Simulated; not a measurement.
# V4O10, a composed functional: a self-consistent calculation at fixed positions

Program: an electronic-structure code (development build), plane waves with its own PAW datasets. The cell is strained, with displaced atoms. It was generated, and needn't be a real material.

## Input

Lengths are in Å, energies in eV and positions fractional. Keys for the starting density, mixing and convergence are left out.

```yaml
crystal:
  lattice:
    - [11.37432835, 0.08391009, -0.14330384]
    - [0.02597773, 3.60056629, -0.0332597]
    - [-0.0543738, -0.04076273, 4.36899196]
  atoms:
    - { symbol: V, position: [0.0989463, 0.25214297, 0.88987863], spin: 2.0 }
    - { symbol: V, position: [0.39815696, 0.2538691, 0.87195973], spin: 2.0 }
    - { symbol: V, position: [0.59937389, 0.74032865, 0.11168353], spin: 2.0 }
    - { symbol: V, position: [0.89900449, 0.7735418, 0.09095512], spin: 2.0 }
    - { symbol: O, position: [0.10665593, 0.28257452, 0.51656771], spin: 0.0 }
    - { symbol: O, position: [0.39403957, 0.25032548, 0.53478412], spin: 0.0 }
    - { symbol: O, position: [0.60496647, 0.74187429, 0.46907472], spin: 0.0 }
    - { symbol: O, position: [0.89541233, 0.75468087, 0.4739031], spin: 0.0 }
    - { symbol: O, position: [0.93104246, 0.24371894, 0.99822523], spin: 0.0 }
    - { symbol: O, position: [0.56381967, 0.22992279, 0.00886087], spin: 0.0 }
    - { symbol: O, position: [0.43421608, 0.7525945, 0.99189219], spin: 0.0 }
    - { symbol: O, position: [0.06292956, 0.75099088, 0.99485807], spin: 0.0 }
    - { symbol: O, position: [0.24866625, 0.25422312, 0.01815335], spin: 0.0 }
    - { symbol: O, position: [0.74886676, 0.74887521, 0.01096764], spin: 0.0 }
kpoints:
  mp_grid: { grid: [2, 5, 4], shift: [0.0, 0.5, 0.5] }
magnetization:
  spin_polarized: true
scf:
  occupations: { method: gaussian, width: 0.0592 }
hamiltonian:
  pseudopotentials: { kind: paw }
  xc:
    exchange: { pbe: { weight: 1.0, kappa: 1.163, mu: 0.1905 } }
    correlation: pbesol
basis:
  ecutwfc: 420
```

## Result

- Free energy: -17317.5441 eV per cell, -1236.9674 eV per atom (its zero depends on the PAW datasets)
- Energy extrapolated to zero smearing: -17317.5441 eV per cell
- Valence electrons: 112
- k-points at the start of the run: 20
- Spin: collinear, with every site's spin moment under 0.01 μB

Electrons near each atom are the smooth valence density's integral over a sphere (radii in Å: V 1.40, O 0.95). The spheres may overlap, only waves up to 11 Å⁻¹ are summed, and the values aren't ionic charges.

| Atom | Electrons |
|---|---|
| V 1 | 14.06 |
| V 2 | 14.77 |
| V 3 | 14.56 |
| V 4 | 14.26 |
| O 5 | 5.62 |
| O 6 | 5.91 |
| O 7 | 5.73 |
| O 8 | 5.59 |
| O 9 | 5.78 |
| O 10 | 5.77 |
| O 11 | 5.77 |
| O 12 | 5.77 |
| O 13 | 5.71 |
| O 14 | 5.78 |

Long-wave Fourier components of the smooth valence density, as its integral over the cell times exp(-iG·r), in electrons:

| h k l | d, Å | Re | Im |
|---|---|---|---|
| 1 0 0 | 11.371 | 0.06 | 0.04 |
| 2 0 0 | 5.685 | 22.8 | 0.37 |
| 0 0 1 | 4.367 | 41.4 | 0.73 |
| 1 0 -1 | 4.111 | -15.7 | 0.81 |
| 1 0 1 | 4.043 | 17.7 | 1.14 |
| 3 0 0 | 3.790 | -0.08 | 0.28 |
| 0 1 0 | 3.600 | 0.11 | 0.05 |
| 2 0 -1 | 3.506 | 9.96 | -0.96 |
| 1 1 0 | 3.446 | -33.8 | 1.48 |
| 2 0 1 | 3.423 | 4.72 | 1.74 |
| 1 -1 0 | 3.418 | 35.0 | 1.70 |
| 2 1 0 | 3.061 | 0.94 | 2.95 |
| 2 -1 0 | 3.022 | 0.31 | 2.12 |
| 3 0 -1 | 2.898 | -23.3 | 0.46 |

This state isn't known to be the ground state.
